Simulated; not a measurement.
# Tl2Ni2Li3Bi, r2SCAN: a self-consistent calculation at fixed positions

Program: an electronic-structure code (development build), plane waves with its own PAW datasets. The cell is a stack of two films. It was generated, and needn't be a real material.

## Input

Lengths are in Å, energies in eV and positions fractional. Keys for the starting density, mixing and convergence are left out.

```yaml
crystal:
  lattice:
    - [4.383313, 0.038414, 0.035292]
    - [-0.043069, -4.938922, 0.084691]
    - [0.060038, -0.128502, 7.818511]
  atoms:
    - { symbol: Tl, position: [0.808979, 0.889053, 0.235741] }
    - { symbol: Tl, position: [0.326209, 0.345711, 0.419813] }
    - { symbol: Ni, position: [0.30774, 0.590535, 0.078176] }
    - { symbol: Ni, position: [0.333306, 0.141638, 0.081862] }
    - { symbol: Li, position: [0.276805, 0.849878, 0.693774] }
    - { symbol: Li, position: [0.787781, 0.811617, 0.903293] }
    - { symbol: Li, position: [0.267331, 0.337553, 0.873533] }
    - { symbol: Bi, position: [0.794947, 0.336017, 0.689379] }
kpoints:
  mp_grid: { grid: [4, 4, 3], shift: [0.0, 0.0, 0.0] }
magnetization:
  spin_polarized: false
scf:
  occupations: { method: fermi_dirac, width: 0.1076 }
  lower_state_search: "off"
hamiltonian:
  pseudopotentials: { kind: paw }
  xc: r2scan
basis:
  ecutwfc: 500
```

## Result

- Free energy: -47632.0037 eV per cell, -5954.0005 eV per atom (its zero depends on the PAW datasets)
- Energy extrapolated to zero smearing: -47631.9145 eV per cell
- Valence electrons: 86
- k-points at the start of the run: 26
- Spin: not polarised

Electrons near each atom are the smooth valence density's integral over a sphere (radii in Å: Tl 1.40, Ni 1.38, Li 1.40, Bi 1.40). The spheres may overlap, only waves up to 11 Å⁻¹ are summed, and the values aren't ionic charges.

| Atom | Electrons |
|---|---|
| Tl 1 | 11.27 |
| Tl 2 | 11.27 |
| Ni 3 | 17.50 |
| Ni 4 | 17.58 |
| Li 5 | 2.44 |
| Li 6 | 2.69 |
| Li 7 | 3.94 |
| Bi 8 | 12.97 |

Long-wave Fourier components of the smooth valence density, as its integral over the cell times exp(-iG·r), in electrons:

| h k l | d, Å | Re | Im |
|---|---|---|---|
| 0 0 1 | 7.814 | 19.2 | -15.3 |
| 0 1 0 | 4.936 | -6.43 | -13.6 |
| 1 0 0 | 4.382 | -11.4 | -19.6 |
| 0 1 1 | 4.239 | 10.9 | -0.21 |
| 0 1 -1 | 4.111 | -3.56 | 14.3 |
| 0 0 2 | 3.907 | 4.18 | -23.9 |
| 1 0 1 | 3.849 | -23.6 | -11.7 |
| 1 0 -1 | 3.796 | 7.09 | -26.4 |
| 1 -1 0 | 3.307 | 9.99 | 3.31 |
| 1 1 0 | 3.248 | -4.52 | 14.6 |
| 0 1 2 | 3.115 | -8.31 | -4.78 |
| 1 -1 -1 | 3.057 | -3.42 | 19.2 |
| 1 1 1 | 3.037 | 13.5 | 14.4 |
| 1 -1 1 | 3.034 | 8.06 | -14.9 |

This state isn't known to be the ground state.
